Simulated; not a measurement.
# PbPdPr, PBE +U: a self-consistent calculation at fixed positions

Program: an electronic-structure code (development build), plane waves with its own PAW datasets. The cell is a known structure type with other elements put in, at an estimated volume. It was generated, and needn't be a real material.

## Input

Lengths are in Å, energies in eV and positions fractional. Keys for the starting density, mixing and convergence are left out.

```yaml
crystal:
  lattice:
    - [0.0, 3.36502526, 3.36502526]
    - [3.36502526, 0.0, 3.36502526]
    - [3.36502526, 3.36502526, 0.0]
  atoms:
    - { symbol: Pb, position: [0.0, 0.0, 0.0], spin: 0.0 }
    - { symbol: Pd, position: [0.25, 0.25, 0.25], spin: 1.0 }
    - { symbol: Pr, position: [0.5, 0.5, 0.5], spin: 2.0 }
kpoints:
  mp_grid: { grid: [5, 5, 5], shift: [0.0, 0.0, 0.0] }
magnetization:
  spin_polarized: true
scf:
  occupations: { method: fermi_dirac }
hamiltonian:
  pseudopotentials: { kind: paw }
  xc: pbe
  hubbard:
    projectors: atomic
    sites: [{ species: Pr, l: f, u: 7.69, j: 0.48 }]
basis:
  ecutwfc: 420
```

## Result

- Free energy: -25815.0849 eV per cell, -8605.0283 eV per atom (its zero depends on the PAW datasets)
- Energy extrapolated to zero smearing: -25815.0317 eV per cell
- Valence electrons: 45
- k-points at the start of the run: 63 (the crystal's symmetry wasn't imposed)
- Spin: collinear
- Total spin moment of the cell: about 2.2 μB

Electrons near each atom are the smooth valence density's integral over a sphere (radii in Å: Pb 1.40, Pd 1.40, Pr 1.40). The spheres may overlap, only waves up to 11 Å⁻¹ are summed, and the values aren't ionic charges. The spin moments are the program's own, from other spheres that don't overlap.

| Atom | Electrons | Spin moment, μB |
|---|---|---|
| Pb 1 | 12.17 | 0.02 |
| Pd 2 | 17.44 | 0.02 |
| Pr 3 | 10.44 | 2.01 |

Eigenvalues of the Hubbard occupation matrices (spin up; spin down):

- Pr 3 4f: 0.01 0.01 0.01 0.01 0.01 1.00 1.00; 0.01 0.01 0.01 0.01 0.01 0.01 0.01

Long-wave Fourier components of the smooth valence density, as the integral over the cell of the density times exp(-iG·r), in electrons:

| h k l | d, Å | Re | Im |
|---|---|---|---|
| 0 0 1 | 3.886 | 1.88 | -13.8 |
| 0 1 0 | 3.886 | 1.88 | -13.8 |
| 1 0 0 | 3.886 | 1.88 | -13.8 |
| 1 1 1 | 3.886 | 1.88 | 13.8 |
| 0 1 1 | 3.365 | 2.15 | 0.00 |
| 1 0 1 | 3.365 | 2.13 | 0.00 |
| 1 1 0 | 3.365 | 2.14 | 0.00 |
| 0 1 -1 | 2.379 | 18.6 | 0.00 |
| 1 0 -1 | 2.379 | 18.6 | 0.00 |
| 1 1 2 | 2.379 | 18.6 | 0.00 |
| 1 2 1 | 2.379 | 18.6 | 0.00 |
| 1 -1 0 | 2.379 | 18.6 | 0.00 |
| 2 1 1 | 2.379 | 18.6 | 0.00 |
| 0 1 2 | 2.029 | 1.79 | 7.49 |

This state isn't known to be the ground state. An open f shell has many self-consistent states, and a run often ends in a higher one.
